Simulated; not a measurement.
# C6Sc2Al6, r2SCAN: a self-consistent calculation at fixed positions

Program: an electronic-structure code (development build), plane waves with its own PAW datasets. The cell is a known structure type with other elements put in, at an estimated volume, with no exact symmetry. It was generated, and needn't be a real material.

## Input

Lengths are in Å, energies in eV and positions fractional. Keys for the starting density, mixing and convergence are left out.

```yaml
crystal:
  lattice:
    - [3.38692426, -0.04127473, 0.00340911]
    - [-1.72920709, 2.91348252, 0.01235451]
    - [0.01704455, 0.08117217, 16.97945169]
  atoms:
    - { symbol: C, position: [0.345135, 0.738162, 0.257017] }
    - { symbol: C, position: [0.613469, 0.293112, 0.751861] }
    - { symbol: C, position: [0.321165, 0.771581, 0.582486] }
    - { symbol: C, position: [0.660291, 0.411789, 0.085137] }
    - { symbol: C, position: [0.330962, 0.703314, 0.918014] }
    - { symbol: C, position: [0.721429, 0.389717, 0.425055] }
    - { symbol: Sc, position: [0.031946, 0.038687, 0.010798] }
    - { symbol: Sc, position: [0.975076, 0.930084, 0.514186] }
    - { symbol: Al, position: [0.412394, 0.663857, 0.134201] }
    - { symbol: Al, position: [0.646039, 0.375871, 0.631737] }
    - { symbol: Al, position: [0.310189, 0.60296, 0.365108] }
    - { symbol: Al, position: [0.680421, 0.468779, 0.866583] }
    - { symbol: Al, position: [0.335453, 0.713407, 0.746566] }
    - { symbol: Al, position: [0.70112, 0.255589, 0.233137] }
kpoints:
  mp_grid: { grid: [6, 6, 1], shift: [0.0, 0.0, 0.0] }
magnetization:
  spin_polarized: false
scf:
  occupations: { method: fermi_dirac }
  lower_state_search: "off"
hamiltonian:
  pseudopotentials: { kind: paw }
  xc: r2scan
basis:
  ecutwfc: 500
```

## Result

- Free energy: -9031.9298 eV per cell, -645.1378 eV per atom (its zero depends on the PAW datasets)
- Energy extrapolated to zero smearing: -9031.9087 eV per cell
- Valence electrons: 64
- k-points at the start of the run: 20
- Spin: not polarised

Electrons near each atom are the smooth valence density's integral over a sphere (radii in Å: C 1.06, Sc 1.40, Al 1.40). The spheres may overlap, only waves up to 11 Å⁻¹ are summed, and the values aren't ionic charges.

| Atom | Electrons |
|---|---|
| C 1 | 4.28 |
| C 2 | 4.21 |
| C 3 | 4.03 |
| C 4 | 4.01 |
| C 5 | 3.79 |
| C 6 | 3.76 |
| Sc 7 | 9.80 |
| Sc 8 | 10.16 |
| Al 9 | 3.16 |
| Al 10 | 2.85 |
| Al 11 | 2.67 |
| Al 12 | 2.70 |
| Al 13 | 3.14 |
| Al 14 | 3.43 |

Long-wave Fourier components of the smooth valence density, as its integral over the cell times exp(-iG·r), in electrons:

| h k l | d, Å | Re | Im |
|---|---|---|---|
| 0 0 1 | 16.979 | -0.01 | 0.29 |
| 0 0 2 | 8.489 | 14.5 | -3.52 |
| 0 0 3 | 5.660 | -0.69 | 0.61 |
| 0 0 4 | 4.245 | 13.4 | -4.65 |
| 0 0 5 | 3.396 | -0.41 | 0.63 |
| 1 -1 0 | 2.954 | 3.05 | -4.21 |
| 1 -1 -1 | 2.912 | 0.81 | 2.89 |
| 1 -1 1 | 2.909 | 3.52 | 2.29 |
| 0 1 0 | 2.892 | 5.08 | 3.46 |
| 1 0 0 | 2.891 | 3.52 | -0.46 |
| 0 1 1 | 2.856 | 0.23 | -2.75 |
| 1 0 1 | 2.854 | -0.81 | -2.75 |
| 1 0 -1 | 2.847 | -1.19 | -1.56 |
| 0 1 -1 | 2.846 | -1.54 | -4.98 |

This state isn't known to be the ground state.
